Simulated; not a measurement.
# Pd3Ag3Y3, PBE: a self-consistent calculation at fixed positions

Program: an electronic-structure code (development build), plane waves with its own PAW datasets. The cell is a known structure type with other elements put in, at an estimated volume. It was generated, and needn't be a real material.

## Input

Lengths are in Å, energies in eV and positions fractional. Keys for the starting density, mixing and convergence are left out.

```yaml
crystal:
  lattice:
    - [3.650696, 6.323186, 0.0]
    - [-3.650696, 6.323186, 0.0]
    - [0.0, 0.0, 3.534786]
  atoms:
    - { symbol: Pd, position: [0.0, 0.0, 0.5] }
    - { symbol: Ag, position: [0.245, 0.755, 0.0] }
    - { symbol: Ag, position: [0.755, 0.0, 0.0] }
    - { symbol: Ag, position: [0.0, 0.245, 0.0] }
    - { symbol: Pd, position: [0.3333, 0.3334, 0.0] }
    - { symbol: Pd, position: [0.6667, 0.6666, 0.0] }
    - { symbol: "Y", position: [0.585, 0.415, 0.5] }
    - { symbol: "Y", position: [0.415, 0.0, 0.5] }
    - { symbol: "Y", position: [0.0, 0.585, 0.5] }
kpoints:
  mp_grid: { grid: [3, 3, 5], shift: [0.0, 0.0, 0.0] }
magnetization:
  spin_polarized: false
scf:
  occupations: { method: gaussian, width: 0.0342 }
  lower_state_search: "off"
hamiltonian:
  pseudopotentials: { kind: paw }
  xc: pbe
basis:
  ecutwfc: 420
```

## Result

- Free energy: -55240.1430 eV per cell, -6137.7937 eV per atom (its zero depends on the PAW datasets)
- Energy extrapolated to zero smearing: -55240.1415 eV per cell
- Valence electrons: 144
- k-points at the start of the run: 12
- Spin: not polarised

Electrons near each atom are the smooth valence density's integral over a sphere (radii in Å: Pd 1.40, Ag 1.40, Y 1.40). The spheres may overlap, only waves up to 11 Å⁻¹ are summed, and the values aren't ionic charges.

| Atom | Electrons |
|---|---|
| Pd 1 | 17.75 |
| Ag 2 | 18.36 |
| Ag 3 | 18.37 |
| Ag 4 | 18.36 |
| Pd 5 | 17.55 |
| Pd 6 | 17.55 |
| Y 7 | 9.01 |
| Y 8 | 9.01 |
| Y 9 | 9.01 |

Long-wave Fourier components of the smooth valence density, as its integral over the cell times exp(-iG·r), in electrons:

| h k l | d, Å | Re | Im |
|---|---|---|---|
| 0 1 0 | 6.323 | 11.8 | 0.00 |
| 1 0 0 | 6.323 | 11.8 | 0.00 |
| 1 1 0 | 6.323 | 11.8 | 0.00 |
| 1 -1 0 | 3.651 | 18.7 | 15.6 |
| 1 2 0 | 3.651 | 18.7 | 15.6 |
| 2 1 0 | 3.651 | 18.7 | -15.6 |
| 0 0 1 | 3.535 | 36.5 | 0.00 |
| 0 2 0 | 3.162 | -2.07 | 0.00 |
| 2 0 0 | 3.162 | -2.09 | 0.00 |
| 2 2 0 | 3.162 | -2.09 | 0.00 |
| 0 1 1 | 3.085 | -6.33 | 0.00 |
| 0 1 -1 | 3.085 | -6.33 | 0.00 |
| 1 0 1 | 3.085 | -6.32 | 0.00 |
| 1 0 -1 | 3.085 | -6.32 | 0.00 |

This state isn't known to be the ground state.
